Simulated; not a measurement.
# B4Ga3, a composed functional: a self-consistent calculation at fixed positions

Program: an electronic-structure code (development build), plane waves with its own PAW datasets. The cell is a crystal's, with a point defect. It was generated, and needn't be a real material.

## Input

Lengths are in Å, energies in eV and positions fractional. Keys for the starting density, mixing and convergence are left out.

```yaml
crystal:
  lattice:
    - [-2.453066, 2.456668, 4.9124]
    - [2.453691, -2.460085, 4.914421]
    - [2.45232, 2.457318, -0.000698]
  atoms:
    - { symbol: B, position: [0.97665, 0.012756, 0.997751] }
    - { symbol: B, position: [0.99939, 0.484562, 0.447684] }
    - { symbol: B, position: [0.498442, 0.997768, 0.479697] }
    - { symbol: B, position: [0.509849, 0.463326, 0.98495] }
    - { symbol: Ga, position: [0.104322, 0.620667, 0.012988] }
    - { symbol: Ga, position: [0.62594, 0.090241, 0.058449] }
    - { symbol: Ga, position: [0.628764, 0.64611, 0.483506] }
kpoints:
  mp_grid: { grid: [3, 3, 5], shift: [0.0, 0.0, 0.0] }
magnetization:
  spin_polarized: false
scf:
  occupations: { method: tetrahedron }
  lower_state_search: "off"
hamiltonian:
  pseudopotentials: { kind: paw }
  xc: { exchange: b88, correlation: vwn5 }
basis:
  ecutwfc: 420
```

## Result

- Free energy: -12113.6414 eV per cell, -1730.5202 eV per atom (its zero depends on the PAW datasets)
- Valence electrons: 51
- k-points at the start of the run: 23
- Spin: not polarised

Electrons near each atom are the smooth valence density's integral over a sphere (radii in Å: B 1.15, Ga 1.40). The spheres may overlap, only waves up to 11 Å⁻¹ are summed, and the values aren't ionic charges.

| Atom | Electrons |
|---|---|
| B 1 | 2.33 |
| B 2 | 2.59 |
| B 3 | 2.81 |
| B 4 | 2.50 |
| Ga 5 | 12.30 |
| Ga 6 | 12.70 |
| Ga 7 | 12.31 |

Long-wave Fourier components of the smooth valence density, as its integral over the cell times exp(-iG·r), in electrons:

| h k l | d, Å | Re | Im |
|---|---|---|---|
| 0 1 0 | 5.674 | -5.56 | 9.88 |
| 1 0 0 | 5.671 | -6.99 | 9.94 |
| 1 1 0 | 4.913 | -5.91 | 11.1 |
| 1 -1 0 | 3.473 | -9.92 | 2.27 |
| 0 0 1 | 3.472 | 9.22 | -5.93 |
| 0 1 -1 | 2.964 | 6.54 | -4.35 |
| 1 2 0 | 2.963 | 6.10 | 5.03 |
| 1 0 1 | 2.963 | 10.0 | -3.77 |
| 2 1 0 | 2.962 | 6.78 | 5.56 |
| 1 0 -1 | 2.959 | 4.95 | -7.76 |
| 0 1 1 | 2.959 | 5.49 | -7.33 |
| 0 2 0 | 2.837 | 6.56 | -24.6 |
| 1 1 -1 | 2.836 | 0.12 | 24.1 |
| 2 0 0 | 2.835 | 6.50 | -25.9 |

This state isn't known to be the ground state.
